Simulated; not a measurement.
# Ti4Ca2O8, r2SCAN: a self-consistent calculation at fixed positions

Program: an electronic-structure code (development build), plane waves with its own PAW datasets. The cell matches entry 1008153 of the Crystallography Open Database, at 0.987 times its volume per atom.

## Input

Lengths are in Å, energies in eV and positions fractional. Keys for the starting density, mixing and convergence are left out.

```yaml
crystal:
  lattice:
    - [-4.84237165, 0.0, 1.56118819]
    - [0.0, -9.93266159, 0.0]
    - [4.84237165, 0.0, 1.56118819]
  atoms:
    - { symbol: Ti, position: [0.874, 0.935, 0.126] }
    - { symbol: Ti, position: [0.126, 0.065, 0.874] }
    - { symbol: Ti, position: [0.874, 0.565, 0.126] }
    - { symbol: Ti, position: [0.126, 0.435, 0.874] }
    - { symbol: Ca, position: [0.616, 0.75, 0.384] }
    - { symbol: Ca, position: [0.384, 0.25, 0.616] }
    - { symbol: O, position: [0.5, 0.0, 0.5] }
    - { symbol: O, position: [0.5, 0.5, 0.5] }
    - { symbol: O, position: [0.94, 0.75, 0.06] }
    - { symbol: O, position: [0.06, 0.25, 0.94] }
    - { symbol: O, position: [0.764, 0.1, 0.236] }
    - { symbol: O, position: [0.236, 0.9, 0.764] }
    - { symbol: O, position: [0.764, 0.4, 0.236] }
    - { symbol: O, position: [0.236, 0.6, 0.764] }
kpoints:
  mp_grid: { grid: [6, 2, 6], shift: [0.5, 0.0, 0.5] }
magnetization:
  spin_polarized: false
scf:
  occupations: { method: gaussian, width: 0.0393 }
  lower_state_search: "off"
hamiltonian:
  pseudopotentials: { kind: paw }
  xc: r2scan
basis:
  ecutwfc: 500
```

## Result

- Free energy: -18233.6995 eV per cell, -1302.4071 eV per atom (its zero depends on the PAW datasets)
- Energy extrapolated to zero smearing: -18233.6980 eV per cell
- Valence electrons: 116
- k-points at the start of the run: 24
- Spin: not polarised

Electrons near each atom are the smooth valence density's integral over a sphere (radii in Å: Ti 1.40, Ca 1.40, O 0.95). The spheres may overlap, only waves up to 11 Å⁻¹ are summed, and the values aren't ionic charges.

| Atom | Electrons |
|---|---|
| Ti 1 | 11.67 |
| Ti 2 | 11.67 |
| Ti 3 | 11.67 |
| Ti 4 | 11.67 |
| Ca 5 | 8.64 |
| Ca 6 | 8.64 |
| O 7 | 5.79 |
| O 8 | 5.79 |
| O 9 | 5.81 |
| O 10 | 5.81 |
| O 11 | 5.81 |
| O 12 | 5.81 |
| O 13 | 5.81 |
| O 14 | 5.81 |

Long-wave Fourier components of the smooth valence density, as its integral over the cell times exp(-iG·r), in electrons:

| h k l | d, Å | Re | Im |
|---|---|---|---|
| 0 2 0 | 4.966 | 17.6 | 0.00 |
| 1 0 -1 | 4.842 | -1.40 | 0.00 |
| 1 1 -1 | 4.353 | -5.16 | 0.00 |
| 1 -1 -1 | 4.353 | 5.16 | 0.00 |
| 1 2 -1 | 3.467 | -4.97 | 0.00 |
| 1 -2 -1 | 3.467 | -4.97 | 0.00 |
| 0 0 1 | 2.972 | 13.0 | 0.00 |
| 1 0 0 | 2.972 | 13.0 | 0.00 |
| 0 1 1 | 2.847 | 7.90 | 0.00 |
| 0 1 -1 | 2.847 | -7.90 | 0.00 |
| 1 1 0 | 2.847 | -7.90 | 0.00 |
| 1 -1 0 | 2.847 | 7.90 | 0.00 |
| 1 3 -1 | 2.733 | -26.8 | 0.00 |
| 1 -3 -1 | 2.733 | 26.8 | 0.00 |

This state isn't known to be the ground state.
